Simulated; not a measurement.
# Cs2F4C6, a composed functional: a self-consistent calculation at fixed positions

Program: an electronic-structure code (development build), plane waves with its own PAW datasets. The cell is a known structure type with other elements put in, then strained and with its atoms displaced. It was generated, and needn't be a real material.

## Input

Lengths are in Å, energies in eV and positions fractional. Keys for the starting density, mixing and convergence are left out.

```yaml
crystal:
  lattice:
    - [-0.040138, 4.385575, -0.07015]
    - [4.445533, -0.040138, -0.000119]
    - [2.202908, 2.296539, -7.838828]
  atoms:
    - { symbol: Cs, position: [0.900637, 0.122764, 0.742178] }
    - { symbol: Cs, position: [0.120792, 0.873341, 0.252413] }
    - { symbol: F, position: [0.701741, 0.436858, 0.08942] }
    - { symbol: F, position: [0.441713, 0.694921, 0.591463] }
    - { symbol: F, position: [0.315421, 0.5425, 0.916491] }
    - { symbol: F, position: [0.55688, 0.294254, 0.412302] }
    - { symbol: C, position: [0.63825, 0.372492, 0.244888] }
    - { symbol: C, position: [0.371059, 0.639798, 0.759234] }
    - { symbol: C, position: [0.503967, 0.500901, 0.000588] }
    - { symbol: C, position: [0.494802, 0.998967, 0.508876] }
    - { symbol: C, position: [0.003207, 0.506901, 0.987981] }
    - { symbol: C, position: [0.500896, 0.495863, 0.502151] }
kpoints:
  mp_grid: { grid: [4, 4, 3], shift: [0.5, 0.0, 0.5] }
magnetization:
  spin_polarized: false
scf:
  occupations: { method: fermi_dirac }
  lower_state_search: "off"
hamiltonian:
  pseudopotentials: { kind: paw }
  xc: { exchange: r2scan, correlation: pbe }
basis:
  ecutwfc: 500
```

## Result

- Free energy: -16039.2695 eV per cell, -1336.6058 eV per atom (its zero depends on the PAW datasets)
- Energy extrapolated to zero smearing: -16039.1756 eV per cell
- Valence electrons: 70
- k-points at the start of the run: 24
- Spin: not polarised

Electrons near each atom are the smooth valence density's integral over a sphere (radii in Å: Cs 1.40, F 0.96, C 1.06). The spheres may overlap, only waves up to 11 Å⁻¹ are summed, and the values aren't ionic charges.

| Atom | Electrons |
|---|---|
| Cs 1 | 6.76 |
| Cs 2 | 6.74 |
| F 3 | 7.55 |
| F 4 | 7.42 |
| F 5 | 7.62 |
| F 6 | 7.42 |
| C 7 | 5.69 |
| C 8 | 5.54 |
| C 9 | 5.75 |
| C 10 | 5.04 |
| C 11 | 5.10 |
| C 12 | 5.34 |

Long-wave Fourier components of the smooth valence density, as its integral over the cell times exp(-iG·r), in electrons:

| h k l | d, Å | Re | Im |
|---|---|---|---|
| 0 0 1 | 7.801 | -0.03 | 0.46 |
| 0 1 1 | 4.275 | -18.3 | 0.15 |
| 0 1 0 | 4.274 | -17.6 | -0.39 |
| 1 0 1 | 4.255 | 17.5 | 0.10 |
| 1 0 0 | 4.185 | -17.3 | -0.24 |
| 0 0 2 | 3.900 | 6.64 | -0.45 |
| 1 0 2 | 3.405 | -7.75 | 0.28 |
| 0 1 2 | 3.380 | -7.91 | -1.09 |
| 0 1 -1 | 3.378 | -5.70 | -0.02 |
| 1 0 -1 | 3.300 | 3.92 | 0.12 |
| 1 -1 0 | 3.150 | -0.24 | -0.37 |
| 1 1 1 | 3.093 | 0.97 | -0.27 |
| 1 -1 1 | 2.944 | -19.8 | 0.90 |
| 1 -1 -1 | 2.898 | 20.6 | -0.65 |

This state isn't known to be the ground state.
